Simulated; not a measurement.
# Bi2Ag2I2Se4, PBE: a self-consistent calculation at fixed positions

Program: an electronic-structure code (development build), plane waves with its own PAW datasets. The cell is a known structure type with other elements put in, at an estimated volume. It was generated, and needn't be a real material.

## Input

Lengths are in Å, energies in eV and positions fractional. Keys for the starting density, mixing and convergence are left out.

```yaml
crystal:
  lattice:
    - [0.0, 4.142952, 0.0]
    - [6.749592, -2.071476, 0.0]
    - [0.154718, 0.0, -10.072552]
  atoms:
    - { symbol: Bi, position: [0.28679, 0.57358, 0.31286] }
    - { symbol: Bi, position: [0.71321, 0.42642, 0.68714] }
    - { symbol: Ag, position: [0.0, 0.0, 0.5] }
    - { symbol: Ag, position: [0.0, 0.0, 0.0] }
    - { symbol: I, position: [0.36088, 0.72176, 0.9234] }
    - { symbol: I, position: [0.63912, 0.27824, 0.0766] }
    - { symbol: Se, position: [0.92128, 0.84256, 0.25835] }
    - { symbol: Se, position: [0.07872, 0.15744, 0.74165] }
    - { symbol: Se, position: [0.35803, 0.71606, 0.55798] }
    - { symbol: Se, position: [0.64197, 0.28394, 0.44202] }
kpoints:
  mp_grid: { grid: [5, 3, 2], shift: [0.5, 0.0, 0.0] }
magnetization:
  spin_polarized: false
scf:
  occupations: { method: fermi_dirac }
  lower_state_search: "off"
hamiltonian:
  pseudopotentials: { kind: paw }
  xc: pbe
basis:
  ecutwfc: 420
```

## Result

- Free energy: -76878.4825 eV per cell, -7687.8482 eV per atom (its zero depends on the PAW datasets)
- Energy extrapolated to zero smearing: -76878.3759 eV per cell
- Valence electrons: 166
- k-points at the start of the run: 16
- Spin: not polarised

Electrons near each atom are the smooth valence density's integral over a sphere (radii in Å: Bi 1.40, Ag 1.40, I 1.40, Se 1.40). The spheres may overlap, only waves up to 11 Å⁻¹ are summed, and the values aren't ionic charges.

| Atom | Electrons |
|---|---|
| Bi 1 | 12.72 |
| Bi 2 | 12.72 |
| Ag 3 | 17.94 |
| Ag 4 | 17.95 |
| I 5 | 15.05 |
| I 6 | 15.05 |
| Se 7 | 14.94 |
| Se 8 | 14.94 |
| Se 9 | 14.94 |
| Se 10 | 14.94 |

Long-wave Fourier components of the smooth valence density, as its integral over the cell times exp(-iG·r), in electrons:

| h k l | d, Å | Re | Im |
|---|---|---|---|
| 0 0 1 | 10.073 | -12.5 | 0.00 |
| 0 1 0 | 6.749 | 16.3 | 0.00 |
| 0 1 1 | 5.647 | 19.1 | 0.00 |
| 0 1 -1 | 5.567 | -1.94 | 0.00 |
| 0 0 2 | 5.036 | 25.3 | 0.00 |
| 0 1 2 | 4.066 | 9.89 | 0.00 |
| 0 1 -2 | 4.007 | 34.2 | 0.00 |
| 1 0 0 | 3.961 | 15.5 | 0.00 |
| 1 -1 0 | 3.961 | 15.5 | 0.00 |
| 1 0 1 | 3.692 | 11.2 | 0.00 |
| 1 -1 -1 | 3.692 | 11.2 | 0.00 |
| 1 0 -1 | 3.680 | -8.35 | 0.00 |
| 1 -1 1 | 3.680 | -8.35 | 0.00 |
| 0 2 0 | 3.374 | -13.5 | 0.00 |

This state isn't known to be the ground state.
